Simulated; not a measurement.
# Ca3RhP, r2SCAN: a self-consistent calculation at fixed positions

Program: an electronic-structure code (development build), plane waves with its own PAW datasets. The cell is a known structure type with other elements put in, at an estimated volume. It was generated, and needn't be a real material.

## Input

Lengths are in Å, energies in eV and positions fractional. Keys for the starting density, mixing and convergence are left out.

```yaml
crystal:
  lattice:
    - [4.80468, 0.0, 0.0]
    - [0.0, 4.80468, 0.0]
    - [0.0, 0.0, 4.80468]
  atoms:
    - { symbol: Ca, position: [0.0, 0.5, 0.5] }
    - { symbol: Ca, position: [0.5, 0.0, 0.5] }
    - { symbol: Ca, position: [0.5, 0.5, 0.0] }
    - { symbol: Rh, position: [0.5, 0.5, 0.5] }
    - { symbol: P, position: [0.0, 0.0, 0.0] }
kpoints:
  mp_grid: { grid: [4, 4, 4], shift: [0.0, 0.0, 0.0] }
magnetization:
  spin_polarized: false
scf:
  occupations: { method: fermi_dirac }
  lower_state_search: "off"
hamiltonian:
  pseudopotentials: { kind: paw }
  xc: r2scan
basis:
  ecutwfc: 500
```

## Result

- Free energy: -12639.7671 eV per cell, -2527.9534 eV per atom (its zero depends on the PAW datasets)
- Energy extrapolated to zero smearing: -12639.7551 eV per cell
- Valence electrons: 52
- k-points at the start of the run: 10
- Spin: not polarised

Electrons near each atom are the smooth valence density's integral over a sphere (radii in Å: Ca 1.40, Rh 1.40, P 1.39). The spheres may overlap, only waves up to 11 Å⁻¹ are summed, and the values aren't ionic charges.

| Atom | Electrons |
|---|---|
| Ca 1 | 8.87 |
| Ca 2 | 8.87 |
| Ca 3 | 8.87 |
| Rh 4 | 17.05 |
| P 5 | 4.24 |

Long-wave Fourier components of the smooth valence density, as its integral over the cell times exp(-iG·r), in electrons:

| h k l | d, Å | Re | Im |
|---|---|---|---|
| 0 0 1 | 4.805 | -18.4 | 0.00 |
| 0 1 0 | 4.805 | -18.4 | 0.00 |
| 1 0 0 | 4.805 | -18.4 | 0.00 |
| 0 1 1 | 3.397 | 8.20 | 0.00 |
| 0 1 -1 | 3.397 | 8.20 | 0.00 |
| 1 0 1 | 3.397 | 8.20 | 0.00 |
| 1 0 -1 | 3.397 | 8.20 | 0.00 |
| 1 1 0 | 3.397 | 8.20 | 0.00 |
| 1 -1 0 | 3.397 | 8.20 | 0.00 |
| 1 1 1 | 2.774 | 7.10 | 0.00 |
| 1 1 -1 | 2.774 | 7.10 | 0.00 |
| 1 -1 1 | 2.774 | 7.10 | 0.00 |
| 1 -1 -1 | 2.774 | 7.10 | 0.00 |
| 0 0 2 | 2.402 | 23.1 | 0.00 |

This state isn't known to be the ground state.
